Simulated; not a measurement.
# Cu2Lu2Te2, a composed functional: a self-consistent calculation at fixed positions

Program: an electronic-structure code (development build), plane waves with its own PAW datasets. The cell is a known structure type with other elements put in, at an estimated volume. It was generated, and needn't be a real material.

## Input

Lengths are in Å, energies in eV and positions fractional. Keys for the starting density, mixing and convergence are left out.

```yaml
crystal:
  lattice:
    - [2.076441, 3.596497, 0.0]
    - [-2.076441, 3.596497, 0.0]
    - [0.0, 0.0, 9.264836]
  atoms:
    - { symbol: Cu, position: [0.3333, 0.3334, 0.75] }
    - { symbol: Cu, position: [0.6666, 0.6667, 0.25] }
    - { symbol: Lu, position: [0.0, 0.0, 0.0] }
    - { symbol: Lu, position: [0.0, 0.0, 0.5] }
    - { symbol: Te, position: [0.3333, 0.3334, 0.25] }
    - { symbol: Te, position: [0.6666, 0.6667, 0.75] }
kpoints:
  mp_grid: { grid: [4, 4, 1], shift: [0, 0, 0] }
magnetization:
  spin_polarized: false
scf:
  occupations: { method: fermi_dirac }
hamiltonian:
  pseudopotentials: { kind: paw }
  xc:
    exchange: pbe
    correlation: pbe
    exx: [{ coeff: 0.363, omega: 0.623 }, { coeff: 0.11 }]
basis:
  ecutwfc: 420
```

## Result

The hybrid ran on the mesh above. Its free energy and density were then corrected to a 5×5×2 mesh, by adding the change that a PBE run showed between the two meshes.

- Free energy: -56683.7349 eV per cell, -9447.2892 eV per atom (its zero depends on the PAW datasets)
- Valence electrons: 120
- k-points at the start of the run: 7
- Spin: not polarised

Electrons near each atom are the smooth valence density's integral over a sphere (radii in Å: Cu 1.40, Lu 1.40, Te 1.40). The spheres may overlap, only waves up to 11 Å⁻¹ are summed, and the values aren't ionic charges.

| Atom | Electrons |
|---|---|
| Cu 1 | 18.99 |
| Cu 2 | 18.99 |
| Lu 3 | 22.64 |
| Lu 4 | 22.64 |
| Te 5 | 14.35 |
| Te 6 | 14.35 |

Long-wave Fourier components of the smooth valence density, as its integral over the cell times exp(-iG·r), in electrons:

| h k l | d, Å | Re | Im |
|---|---|---|---|
| 0 0 2 | 4.632 | -16.9 | 0.00 |
| 0 1 0 | 3.596 | 10.8 | 0.01 |
| 1 0 0 | 3.596 | 10.8 | -0.01 |
| 1 1 0 | 3.596 | 10.8 | 0.00 |
| 0 1 1 | 3.353 | 8.82 | 0.00 |
| 0 1 -1 | 3.353 | -8.82 | 0.00 |
| 1 0 1 | 3.353 | 8.82 | 0.00 |
| 1 0 -1 | 3.353 | -8.82 | 0.00 |
| 1 1 1 | 3.353 | -8.82 | 0.00 |
| 1 1 -1 | 3.353 | 8.82 | 0.00 |
| 0 1 2 | 2.841 | 56.3 | -0.01 |
| 0 1 -2 | 2.841 | 56.3 | -0.01 |
| 1 0 2 | 2.841 | 56.3 | 0.01 |
| 1 0 -2 | 2.841 | 56.3 | 0.01 |

This state isn't known to be the ground state.
